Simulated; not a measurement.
# Os4Ho2, PBE: a self-consistent calculation at fixed positions

Program: an electronic-structure code (development build), plane waves with its own PAW datasets. The cell is a known structure type with other elements put in, at an estimated volume. It was generated, and needn't be a real material.

## Input

Lengths are in Å, energies in eV and positions fractional. Keys for the starting density, mixing and convergence are left out.

```yaml
crystal:
  lattice:
    - [0.0, 3.770318, 3.770318]
    - [3.770318, 0.0, 3.770318]
    - [3.770318, 3.770318, 0.0]
  atoms:
    - { symbol: Os, position: [0.625, 0.625, 0.625] }
    - { symbol: Os, position: [0.125, 0.625, 0.625] }
    - { symbol: Os, position: [0.625, 0.625, 0.125] }
    - { symbol: Os, position: [0.625, 0.125, 0.625] }
    - { symbol: Ho, position: [0.0, 0.0, 0.0] }
    - { symbol: Ho, position: [0.25, 0.25, 0.25] }
kpoints:
  mp_grid: { grid: [4, 4, 4], shift: [0.0, 0.0, 0.0] }
magnetization:
  spin_polarized: false
scf:
  occupations: { method: fermi_dirac }
  lower_state_search: "off"
hamiltonian:
  pseudopotentials: { kind: paw }
  xc: pbe
basis:
  ecutwfc: 420
```

## Result

- Free energy: -68173.2622 eV per cell, -11362.2104 eV per atom (its zero depends on the PAW datasets)
- Energy extrapolated to zero smearing: -68172.6347 eV per cell
- Valence electrons: 106
- k-points at the start of the run: 8
- Spin: not polarised

Electrons near each atom are the smooth valence density's integral over a sphere (radii in Å: Os 1.40, Ho 1.40). The spheres may overlap, only waves up to 11 Å⁻¹ are summed, and the values aren't ionic charges.

| Atom | Electrons |
|---|---|
| Os 1 | 15.00 |
| Os 2 | 15.00 |
| Os 3 | 15.00 |
| Os 4 | 15.00 |
| Ho 5 | 19.09 |
| Ho 6 | 19.09 |

Long-wave Fourier components of the smooth valence density, as the integral over the cell of the density times exp(-iG·r), in electrons:

| h k l | d, Å | Re | Im |
|---|---|---|---|
| 0 1 0 | 4.354 | -0.40 | 0.40 |
| 1 0 0 | 4.354 | -0.40 | 0.40 |
| 0 0 1 | 4.354 | -0.40 | 0.40 |
| 1 1 1 | 4.354 | -0.40 | -0.40 |
| 1 -1 0 | 2.666 | 24.7 | 0.00 |
| 0 1 -1 | 2.666 | 24.7 | 0.00 |
| 1 0 -1 | 2.666 | 24.7 | 0.00 |
| 1 2 1 | 2.666 | 24.7 | 0.00 |
| 2 1 1 | 2.666 | 24.7 | 0.00 |
| 1 1 2 | 2.666 | 24.7 | 0.00 |
| 0 2 1 | 2.274 | 19.7 | 19.7 |
| 1 1 -1 | 2.274 | 19.7 | -19.7 |
| 1 2 0 | 2.274 | 19.7 | 19.7 |
| 1 -1 1 | 2.274 | 19.7 | -19.7 |

This state isn't known to be the ground state. Spin polarisation was switched off, and a magnetic state may lie much lower.
